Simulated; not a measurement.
# Co2Si2Na2, a composed functional: a self-consistent calculation at fixed positions

Program: an electronic-structure code (development build), plane waves with its own PAW datasets. The cell is a known structure type with other elements put in, at an estimated volume. It was generated, and needn't be a real material.

## Input

Lengths are in Å, energies in eV and positions fractional. Keys for the starting density, mixing and convergence are left out.

```yaml
crystal:
  lattice:
    - [4.066339, 0.0, 0.0]
    - [0.0, 4.066339, 0.0]
    - [0.0, 0.0, 7.256474]
  atoms:
    - { symbol: Co, position: [0.75, 0.25, 0.0], spin: 3.0 }
    - { symbol: Co, position: [0.25, 0.75, 0.0], spin: 3.0 }
    - { symbol: Si, position: [0.25, 0.25, 0.223], spin: 0.0 }
    - { symbol: Si, position: [0.75, 0.75, 0.777], spin: 0.0 }
    - { symbol: Na, position: [0.25, 0.25, 0.622], spin: 0.0 }
    - { symbol: Na, position: [0.75, 0.75, 0.378], spin: 0.0 }
kpoints:
  mp_grid: { grid: [5, 5, 3], shift: [0, 0, 0] }
magnetization:
  spin_polarized: true
scf:
  occupations: { method: fermi_dirac }
hamiltonian:
  pseudopotentials: { kind: paw }
  xc:
    exchange: pbe
    correlation: pbe
    exx: { coeff: 0.213, omega: 0.108 }
basis:
  ecutwfc: 420
```

## Result

- Free energy: -14493.0763 eV per cell, -2415.5127 eV per atom (its zero depends on the PAW datasets)
- Energy extrapolated to zero smearing: -14493.0498 eV per cell
- Valence electrons: 60
- k-points at the start of the run: 12
- Spin: collinear
- Total spin moment of the cell: about 3.8 μB

Electrons near each atom are the smooth valence density's integral over a sphere (radii in Å: Co 1.39, Si 1.40, Na 1.40). The spheres may overlap, only waves up to 11 Å⁻¹ are summed, and the values aren't ionic charges. The spin moments are the program's own, from other spheres that don't overlap.

| Atom | Electrons | Spin moment, μB |
|---|---|---|
| Co 1 | 16.20 | 2.00 |
| Co 2 | 16.20 | 2.00 |
| Si 3 | 3.14 | -0.08 |
| Si 4 | 3.14 | -0.08 |
| Na 5 | 8.31 | 0.01 |
| Na 6 | 8.31 | 0.01 |

Long-wave Fourier components of the smooth valence density, as its integral over the cell times exp(-iG·r), in electrons:

| h k l | d, Å | Re | Im |
|---|---|---|---|
| 0 0 1 | 7.256 | 21.1 | 0.00 |
| 0 0 2 | 3.628 | 24.7 | 0.00 |
| 0 1 1 | 3.547 | 6.72 | 0.00 |
| 0 1 -1 | 3.547 | -6.72 | 0.00 |
| 1 0 1 | 3.547 | 6.72 | 0.00 |
| 1 0 -1 | 3.547 | -6.72 | 0.00 |
| 1 1 0 | 2.875 | 9.56 | 0.00 |
| 1 -1 0 | 2.875 | -9.56 | 0.00 |
| 0 1 2 | 2.707 | -13.1 | 0.00 |
| 0 1 -2 | 2.707 | 13.1 | 0.00 |
| 1 0 2 | 2.707 | -13.1 | 0.00 |
| 1 0 -2 | 2.707 | 13.1 | 0.00 |
| 1 1 1 | 2.673 | 32.4 | 0.00 |
| 1 1 -1 | 2.673 | 32.4 | 0.00 |

This state isn't known to be the ground state.
